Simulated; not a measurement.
# Pt2CdSr2, PBE: a self-consistent calculation at fixed positions

Program: an electronic-structure code (development build), plane waves with its own PAW datasets. The cell is strained, with displaced atoms. It was generated, and needn't be a real material.

## Input

Lengths are in Å, energies in eV and positions fractional. Keys for the starting density, mixing and convergence are left out.

```yaml
crystal:
  lattice:
    - [-2.277016, 3.003661, 4.671291]
    - [4.563184, -0.009651, 0.010777]
    - [2.264454, 2.982706, -4.663988]
  atoms:
    - { symbol: Pt, position: [0.778256, 0.52703, 0.793582] }
    - { symbol: Pt, position: [0.24622, 0.471473, 0.284988] }
    - { symbol: Cd, position: [0.037201, 0.993764, 0.05657] }
    - { symbol: Sr, position: [0.67566, 0.12312, 0.316366] }
    - { symbol: Sr, position: [0.312829, 0.820173, 0.638956] }
kpoints:
  mp_grid: { grid: [4, 5, 4], shift: [0.5, 0.0, 0.0] }
magnetization:
  spin_polarized: false
scf:
  occupations: { method: methfessel_paxton, width: 0.0309 }
  lower_state_search: "off"
hamiltonian:
  pseudopotentials: { kind: paw }
  xc: pbe
basis:
  ecutwfc: 420
```

## Result

- Free energy: -40391.3733 eV per cell, -8078.2747 eV per atom (its zero depends on the PAW datasets)
- Energy extrapolated to zero smearing: -40391.3732 eV per cell
- Valence electrons: 76
- k-points at the start of the run: 40
- Spin: not polarised

Electrons near each atom are the smooth valence density's integral over a sphere (radii in Å: Pt 1.40, Cd 1.40, Sr 1.40). The spheres may overlap, only waves up to 11 Å⁻¹ are summed, and the values aren't ionic charges.

| Atom | Electrons |
|---|---|
| Pt 1 | 16.90 |
| Pt 2 | 17.03 |
| Cd 3 | 18.99 |
| Sr 4 | 8.08 |
| Sr 5 | 8.16 |

Long-wave Fourier components of the smooth valence density, as its integral over the cell times exp(-iG·r), in electrons:

| h k l | d, Å | Re | Im |
|---|---|---|---|
| 1 0 0 | 5.046 | 13.6 | -4.43 |
| 0 0 1 | 5.035 | 9.18 | -7.18 |
| 1 0 -1 | 4.673 | 37.8 | 7.78 |
| 0 1 0 | 4.108 | -3.96 | 1.80 |
| 1 -1 -1 | 4.093 | -6.68 | -4.46 |
| 1 -1 0 | 3.636 | 5.44 | -2.66 |
| 0 1 1 | 3.622 | -1.36 | -6.98 |
| 1 0 1 | 2.993 | -0.18 | 1.00 |
| 0 1 -1 | 2.873 | 18.4 | 5.92 |
| 1 1 0 | 2.870 | 11.4 | -1.23 |
| 2 -1 -1 | 2.867 | 18.8 | -3.45 |
| 1 -1 -2 | 2.855 | 14.2 | 2.34 |
| 2 0 -1 | 2.766 | 24.3 | -1.65 |
| 1 0 -2 | 2.761 | 18.4 | 3.46 |

This state isn't known to be the ground state.
